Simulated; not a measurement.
# CoO2, r2SCAN: a self-consistent calculation at fixed positions

Program: an electronic-structure code (development build), plane waves with its own PAW datasets. The system is an isolated atom, molecule or cluster in a periodic box.

## Input

Lengths are in Å, energies in eV and positions fractional. Keys for the starting density, mixing and convergence are left out.

```yaml
crystal:
  lattice:
    - [10.348779, 0.0, 0.0]
    - [0.0, 9.100975, 0.0]
    - [0.0, 0.0, 9.267599]
  atoms:
    - { symbol: Co, position: [0.509031124, 0.563166011, 0.441636061], spin: 3 }
    - { symbol: O, position: [0.615837246, 0.507299714, 0.571019912] }
    - { symbol: O, position: [0.384162754, 0.436833989, 0.428980088] }
kpoints:
  mp_grid: { grid: [1, 1, 1], shift: [0.0, 0.0, 0.0] }
magnetization:
  spin_polarized: true
scf:
  occupations: { method: gaussian, width: 0.0822 }
hamiltonian:
  pseudopotentials: { kind: paw }
  xc: r2scan
total_charge: -1
basis:
  ecutwfc: 500
```

## Result

- Free energy: -6265.3945 eV per cell, -2088.4648 eV per atom (its zero depends on the PAW datasets)
- Energy extrapolated to zero smearing: -6265.3945 eV per cell
- Valence electrons: 30
- k-points at the start of the run: 1
- Spin: collinear
- Total spin moment of the cell: about 4.0 μB

Electrons near each atom are the smooth valence density's integral over a sphere (radii in Å: Co 1.39, O 0.95). The spheres may overlap, only waves up to 11 Å⁻¹ are summed, and the values aren't ionic charges. The spin moments are the program's own, from other spheres that don't overlap.

| Atom | Electrons | Spin moment, μB |
|---|---|---|
| Co 1 | 17.25 | 2.21 |
| O 2 | 5.54 | 0.49 |
| O 3 | 5.52 | 0.50 |

Long-wave Fourier components of the smooth valence density, as its integral over the cell times exp(-iG·r), in electrons:

| h k l | d, Å | Re | Im |
|---|---|---|---|
| 1 0 0 | 10.349 | -25.7 | 0.91 |
| 0 0 1 | 9.268 | -26.4 | -5.76 |
| 0 1 0 | 9.101 | -27.0 | 4.05 |
| 1 0 1 | 6.904 | 19.5 | 4.75 |
| 1 0 -1 | 6.904 | 25.9 | -6.40 |
| 1 1 0 | 6.834 | 20.9 | -5.57 |
| 1 -1 0 | 6.834 | 25.2 | 3.33 |
| 0 1 1 | 6.494 | 24.7 | 1.19 |
| 0 1 -1 | 6.494 | 22.8 | -8.66 |
| 1 1 1 | 5.500 | -16.9 | 0.95 |
| 1 1 -1 | 5.500 | -20.3 | 9.23 |
| 1 -1 1 | 5.500 | -18.1 | -8.58 |
| 1 -1 -1 | 5.500 | -26.4 | 2.43 |
| 2 0 0 | 5.174 | 16.0 | -1.67 |

This state isn't known to be the ground state.
